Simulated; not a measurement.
# Ba8Al8Ge8H8, PBE: a self-consistent calculation at fixed positions

Program: an electronic-structure code (development build), plane waves with its own PAW datasets. The cell is disordered. It was generated, and needn't be a real material.

## Input

Lengths are in Å, energies in eV and positions fractional. Keys for the starting density, mixing and convergence are left out.

```yaml
crystal:
  lattice:
    - [9.209185, 1.753059, 0.276871]
    - [-2.297389, 7.748071, 0.814576]
    - [-0.722441, -1.666288, 9.688225]
  atoms:
    - { symbol: Ba, position: [0.18764, 0.306173, 0.999156] }
    - { symbol: Ba, position: [0.109397, 0.916137, 0.48349] }
    - { symbol: Ba, position: [0.842139, 0.992433, 0.128778] }
    - { symbol: Ba, position: [0.663137, 0.035378, 0.584608] }
    - { symbol: Ba, position: [0.554299, 0.40272, 0.809818] }
    - { symbol: Ba, position: [0.395133, 0.17879, 0.314173] }
    - { symbol: Ba, position: [0.255928, 0.501453, 0.545589] }
    - { symbol: Ba, position: [0.361549, 0.971722, 0.807315] }
    - { symbol: Al, position: [0.391088, 0.756857, 0.33342] }
    - { symbol: Al, position: [0.062875, 0.925023, 0.923755] }
    - { symbol: Al, position: [0.584735, 0.758971, 0.964469] }
    - { symbol: Al, position: [0.904661, 0.468696, 0.554509] }
    - { symbol: Al, position: [0.117392, 0.653583, 0.802612] }
    - { symbol: Al, position: [0.44096, 0.565336, 0.124255] }
    - { symbol: Al, position: [0.196702, 0.870739, 0.162928] }
    - { symbol: Al, position: [0.984361, 0.201823, 0.664284] }
    - { symbol: Ge, position: [0.014759, 0.502575, 0.223132] }
    - { symbol: Ge, position: [0.616051, 0.443799, 0.500765] }
    - { symbol: Ge, position: [0.887634, 0.367744, 0.863589] }
    - { symbol: Ge, position: [0.003218, 0.256616, 0.383975] }
    - { symbol: Ge, position: [0.731819, 0.25561, 0.330476] }
    - { symbol: Ge, position: [0.754828, 0.358047, 0.083555] }
    - { symbol: Ge, position: [0.674173, 0.548873, 0.266404] }
    - { symbol: Ge, position: [0.798146, 0.727014, 0.463151] }
    - { symbol: H, position: [0.699157, 0.798329, 0.285437] }
    - { symbol: H, position: [0.36543, 0.653984, 0.842742] }
    - { symbol: H, position: [0.985128, 0.871201, 0.726279] }
    - { symbol: H, position: [0.029462, 0.698885, 0.102078] }
    - { symbol: H, position: [0.816139, 0.613702, 0.126065] }
    - { symbol: H, position: [0.489487, 0.896266, 0.190483] }
    - { symbol: H, position: [0.357801, 0.736035, 0.005121] }
    - { symbol: H, position: [0.849705, 0.013331, 0.397415] }
kpoints:
  mp_grid: { grid: [2, 3, 2], shift: [0.5, 0.5, 0.0] }
magnetization:
  spin_polarized: false
scf:
  occupations: { method: methfessel_paxton, width: 0.063 }
  lower_state_search: "off"
hamiltonian:
  pseudopotentials: { kind: paw }
  xc: pbe
basis:
  ecutwfc: 420
```

## Result

- Free energy: -86373.8497 eV per cell, -2699.1828 eV per atom (its zero depends on the PAW datasets)
- Energy extrapolated to zero smearing: -86373.8472 eV per cell
- Valence electrons: 224
- k-points at the start of the run: 6
- Spin: not polarised

Electrons near each atom are the smooth valence density's integral over a sphere (radii in Å: Ba 1.40, Al 1.40, Ge 1.40, H 0.66). The spheres may overlap, only waves up to 11 Å⁻¹ are summed, and the values aren't ionic charges.

| Atom | Electrons |
|---|---|
| Ba 1 | 7.45 |
| Ba 2 | 7.45 |
| Ba 3 | 7.43 |
| Ba 4 | 7.42 |
| Ba 5 | 7.44 |
| Ba 6 | 7.42 |
| Ba 7 | 7.44 |
| Ba 8 | 7.43 |
| Al 9 | 1.95 |
| Al 10 | 2.05 |
| Al 11 | 1.86 |
| Al 12 | 2.06 |
| Al 13 | 1.85 |
| Al 14 | 2.10 |
| Al 15 | 1.92 |
| Al 16 | 1.95 |
| Ge 17 | 12.68 |
| Ge 18 | 12.99 |
| Ge 19 | 12.85 |
| Ge 20 | 12.99 |
| Ge 21 | 13.11 |
| Ge 22 | 12.92 |
| Ge 23 | 13.15 |
| Ge 24 | 12.89 |
| H 25 | 0.57 |
| H 26 | 0.57 |
| H 27 | 0.56 |
| H 28 | 0.57 |
| H 29 | 0.56 |
| H 30 | 0.56 |
| H 31 | 0.58 |
| H 32 | 0.58 |

Long-wave Fourier components of the smooth valence density, as its integral over the cell times exp(-iG·r), in electrons:

| h k l | d, Å | Re | Im |
|---|---|---|---|
| 0 0 1 | 9.818 | -22.8 | -39.7 |
| 1 0 0 | 9.306 | 16.5 | 47.0 |
| 0 1 0 | 8.075 | -40.7 | -36.1 |
| 1 0 -1 | 7.037 | -20.9 | 1.49 |
| 1 0 1 | 6.502 | 30.0 | -22.2 |
| 1 -1 0 | 6.425 | -16.1 | -17.8 |
| 0 1 -1 | 6.394 | 5.93 | -22.9 |
| 0 1 1 | 6.090 | -10.7 | 8.35 |
| 1 1 0 | 5.818 | 14.2 | -32.7 |
| 1 -1 -1 | 5.414 | -14.7 | 5.80 |
| 1 -1 1 | 5.339 | -24.2 | 4.67 |
| 1 1 -1 | 5.203 | 6.26 | -13.6 |
| 0 0 2 | 4.909 | 4.83 | 24.6 |
| 1 1 1 | 4.828 | -10.5 | -8.55 |

This state isn't known to be the ground state.
